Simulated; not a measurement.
# Bi2Ag2Eu2, HSE06: a self-consistent calculation at fixed positions

Program: an electronic-structure code (development build), plane waves with its own PAW datasets. The cell matches entry 7209318 of the Crystallography Open Database, at 1.045 times its volume per atom.

## Input

Lengths are in Å, energies in eV and positions fractional. Keys for the starting density, mixing and convergence are left out.

```yaml
crystal:
  lattice:
    - [4.9488, 0.0, 0.0]
    - [-2.4744, 4.285791, 0.0]
    - [0.0, 0.0, 8.258824]
  atoms:
    - { symbol: Bi, position: [0.3333, 0.6667, 0.25], spin: 0.0 }
    - { symbol: Bi, position: [0.6666, 0.3333, 0.75], spin: 0.0 }
    - { symbol: Ag, position: [0.3333, 0.6667, 0.75], spin: 0.0 }
    - { symbol: Ag, position: [0.6666, 0.3333, 0.25], spin: 0.0 }
    - { symbol: Eu, position: [0.0, 0.0, 0.0], spin: 7.0 }
    - { symbol: Eu, position: [0.0, 0.0, 0.5], spin: 7.0 }
kpoints:
  mp_grid: { grid: [4, 4, 2], shift: [0, 0, 0] }
magnetization:
  spin_polarized: true
scf:
  occupations: { method: fermi_dirac, width: 0.0144 }
hamiltonian:
  pseudopotentials: { kind: paw }
  xc: hse06
basis:
  ecutwfc: 420
```

## Result

- Free energy: -57529.8957 eV per cell, -9588.3159 eV per atom (its zero depends on the PAW datasets)
- Energy extrapolated to zero smearing: -57529.8956 eV per cell
- Valence electrons: 102
- k-points at the start of the run: 14
- Spin: collinear
- Total spin moment of the cell: about 14.1 μB

Electrons near each atom are the smooth valence density's integral over a sphere (radii in Å: Bi 1.40, Ag 1.40, Eu 1.40). The spheres may overlap, only waves up to 11 Å⁻¹ are summed, and the values aren't ionic charges. The spin moments are the program's own, from other spheres that don't overlap.

| Atom | Electrons | Spin moment, μB |
|---|---|---|
| Bi 1 | 12.98 | -0.04 |
| Bi 2 | 12.98 | -0.04 |
| Ag 3 | 18.07 | 0.00 |
| Ag 4 | 18.07 | 0.00 |
| Eu 5 | 14.80 | 6.99 |
| Eu 6 | 14.80 | 6.99 |

Long-wave Fourier components of the smooth valence density, as its integral over the cell times exp(-iG·r), in electrons:

| h k l | d, Å | Re | Im |
|---|---|---|---|
| 0 1 0 | 4.286 | -1.33 | 0.00 |
| 1 0 0 | 4.286 | -1.35 | -0.01 |
| 1 -1 0 | 4.286 | -1.35 | -0.01 |
| 0 0 2 | 4.129 | -26.7 | 0.00 |
| 0 1 1 | 3.804 | -8.12 | 0.00 |
| 0 1 -1 | 3.804 | 8.12 | 0.00 |
| 1 0 1 | 3.804 | 8.12 | 0.00 |
| 1 0 -1 | 3.804 | -8.12 | 0.00 |
| 1 -1 1 | 3.804 | -8.12 | 0.00 |
| 1 -1 -1 | 3.804 | 8.12 | 0.00 |
| 0 1 2 | 2.974 | 39.8 | 0.00 |
| 0 1 -2 | 2.974 | 39.8 | 0.00 |
| 1 0 2 | 2.974 | 39.8 | 0.01 |
| 1 0 -2 | 2.974 | 39.8 | 0.01 |

This state isn't known to be the ground state.
